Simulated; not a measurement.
# NdSe, a composed functional: a self-consistent calculation at fixed positions

Program: an electronic-structure code (development build), plane waves with its own PAW datasets. The cell is a known structure type with other elements put in, at an estimated volume. It was generated, and needn't be a real material.

## Input

Lengths are in Å, energies in eV and positions fractional. Keys for the starting density, mixing and convergence are left out.

```yaml
crystal:
  lattice:
    - [0.0, 2.903116, 2.903116]
    - [2.903116, 0.0, 2.903116]
    - [2.903116, 2.903116, 0.0]
  atoms:
    - { symbol: Nd, position: [0.5, 0.5, 0.5] }
    - { symbol: Se, position: [0.0, 0.0, 0.0] }
kpoints:
  mp_grid: { grid: [5, 5, 5], shift: [0.0, 0.0, 0.0] }
magnetization:
  spin_polarized: false
scf:
  occupations: { method: fermi_dirac, width: 0.0864 }
  lower_state_search: "off"
hamiltonian:
  pseudopotentials: { kind: paw }
  xc: { exchange: { b88: 0.63, slater: 0.37 }, correlation: pbe }
basis:
  ecutwfc: 420
```

## Result

- Free energy: -12685.8505 eV per cell, -6342.9252 eV per atom (its zero depends on the PAW datasets)
- Energy extrapolated to zero smearing: -12685.6209 eV per cell
- Valence electrons: 30
- k-points at the start of the run: 10
- Spin: not polarised

Electrons near each atom are the smooth valence density's integral over a sphere (radii in Å: Nd 1.40, Se 1.40). The spheres may overlap, only waves up to 11 Å⁻¹ are summed, and the values aren't ionic charges.

| Atom | Electrons |
|---|---|
| Nd 1 | 11.57 |
| Se 2 | 15.18 |

Long-wave Fourier components of the smooth valence density, as its integral over the cell times exp(-iG·r), in electrons:

| h k l | d, Å | Re | Im |
|---|---|---|---|
| 0 0 1 | 3.352 | 4.21 | 0.00 |
| 0 1 0 | 3.352 | 4.21 | 0.00 |
| 1 0 0 | 3.352 | 4.21 | 0.00 |
| 1 1 1 | 3.352 | 4.21 | 0.00 |
| 0 1 1 | 2.903 | 16.9 | 0.00 |
| 1 0 1 | 2.903 | 16.9 | 0.00 |
| 1 1 0 | 2.903 | 16.9 | 0.00 |
| 0 1 -1 | 2.053 | 11.4 | 0.00 |
| 1 0 -1 | 2.053 | 11.4 | 0.00 |
| 1 1 2 | 2.053 | 11.4 | 0.00 |
| 1 2 1 | 2.053 | 11.4 | 0.00 |
| 1 -1 0 | 2.053 | 11.4 | 0.00 |
| 2 1 1 | 2.053 | 11.4 | 0.00 |
| 0 1 2 | 1.751 | 4.58 | 0.00 |

This state isn't known to be the ground state.
